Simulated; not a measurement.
# Sr2Cu6P5, BLYP: a self-consistent calculation at fixed positions

Program: an electronic-structure code (development build), plane waves with its own PAW datasets. The cell is disordered. It was generated, and needn't be a real material.

## Input

Lengths are in Å, energies in eV and positions fractional. Keys for the starting density, mixing and convergence are left out.

```yaml
crystal:
  lattice:
    - [6.419613, 0.47669, 0.98843]
    - [-0.879228, 6.178763, 0.319454]
    - [-0.20353, 1.328671, 5.545593]
  atoms:
    - { symbol: Sr, position: [0.755561, 0.145777, 0.738852] }
    - { symbol: Sr, position: [0.144199, 0.545892, 0.47693] }
    - { symbol: Cu, position: [0.376472, 0.793208, 0.936123] }
    - { symbol: Cu, position: [0.102076, 0.281593, 0.096046] }
    - { symbol: Cu, position: [0.577864, 0.685818, 0.291205] }
    - { symbol: Cu, position: [0.982834, 0.885492, 0.106549] }
    - { symbol: Cu, position: [0.193023, 0.069567, 0.644086] }
    - { symbol: Cu, position: [0.668669, 0.083294, 0.271179] }
    - { symbol: P, position: [0.664141, 0.73285, 0.665665] }
    - { symbol: P, position: [0.817523, 0.433691, 0.264855] }
    - { symbol: P, position: [0.408534, 0.362077, 0.801949] }
    - { symbol: P, position: [0.923522, 0.630189, 0.877017] }
    - { symbol: P, position: [0.309231, 0.990014, 0.266036] }
kpoints:
  mp_grid: { grid: [3, 3, 4], shift: [0.5, 0.5, 0.0] }
magnetization:
  spin_polarized: false
scf:
  occupations: { method: methfessel_paxton, width: 0.2779 }
  lower_state_search: "off"
hamiltonian:
  pseudopotentials: { kind: paw }
  xc: blyp
basis:
  ecutwfc: 420
```

## Result

- Free energy: -50715.4951 eV per cell, -3901.1919 eV per atom (its zero depends on the PAW datasets)
- Energy extrapolated to zero smearing: -50715.4992 eV per cell
- Valence electrons: 159
- k-points at the start of the run: 19
- Spin: not polarised

Electrons near each atom are the smooth valence density's integral over a sphere (radii in Å: Sr 1.40, Cu 1.40, P 1.39). The spheres may overlap, only waves up to 11 Å⁻¹ are summed, and the values aren't ionic charges.

| Atom | Electrons |
|---|---|
| Sr 1 | 8.25 |
| Sr 2 | 8.33 |
| Cu 3 | 18.52 |
| Cu 4 | 18.70 |
| Cu 5 | 18.71 |
| Cu 6 | 18.63 |
| Cu 7 | 18.51 |
| Cu 8 | 18.67 |
| P 9 | 4.68 |
| P 10 | 4.93 |
| P 11 | 4.43 |
| P 12 | 4.87 |
| P 13 | 4.63 |

Long-wave Fourier components of the smooth valence density, as its integral over the cell times exp(-iG·r), in electrons:

| h k l | d, Å | Re | Im |
|---|---|---|---|
| 1 0 0 | 6.425 | 4.63 | -9.25 |
| 0 1 0 | 5.960 | 30.8 | 9.58 |
| 0 0 1 | 5.406 | 19.6 | -25.8 |
| 0 1 1 | 4.766 | 11.8 | 10.1 |
| 1 -1 0 | 4.606 | 7.56 | 21.8 |
| 1 0 1 | 4.488 | 37.2 | -6.05 |
| 1 1 0 | 4.166 | 1.48 | -23.4 |
| 1 1 1 | 3.931 | 18.2 | 2.29 |
| 1 0 -1 | 3.857 | -13.2 | -9.86 |
| 1 -1 -1 | 3.732 | -20.7 | 13.0 |
| 0 1 -1 | 3.520 | -0.32 | 8.16 |
| 1 -1 1 | 3.317 | 18.7 | 5.52 |
| 2 0 0 | 3.213 | 0.44 | -31.2 |
| 0 2 1 | 3.013 | -27.7 | 41.2 |

This state isn't known to be the ground state.
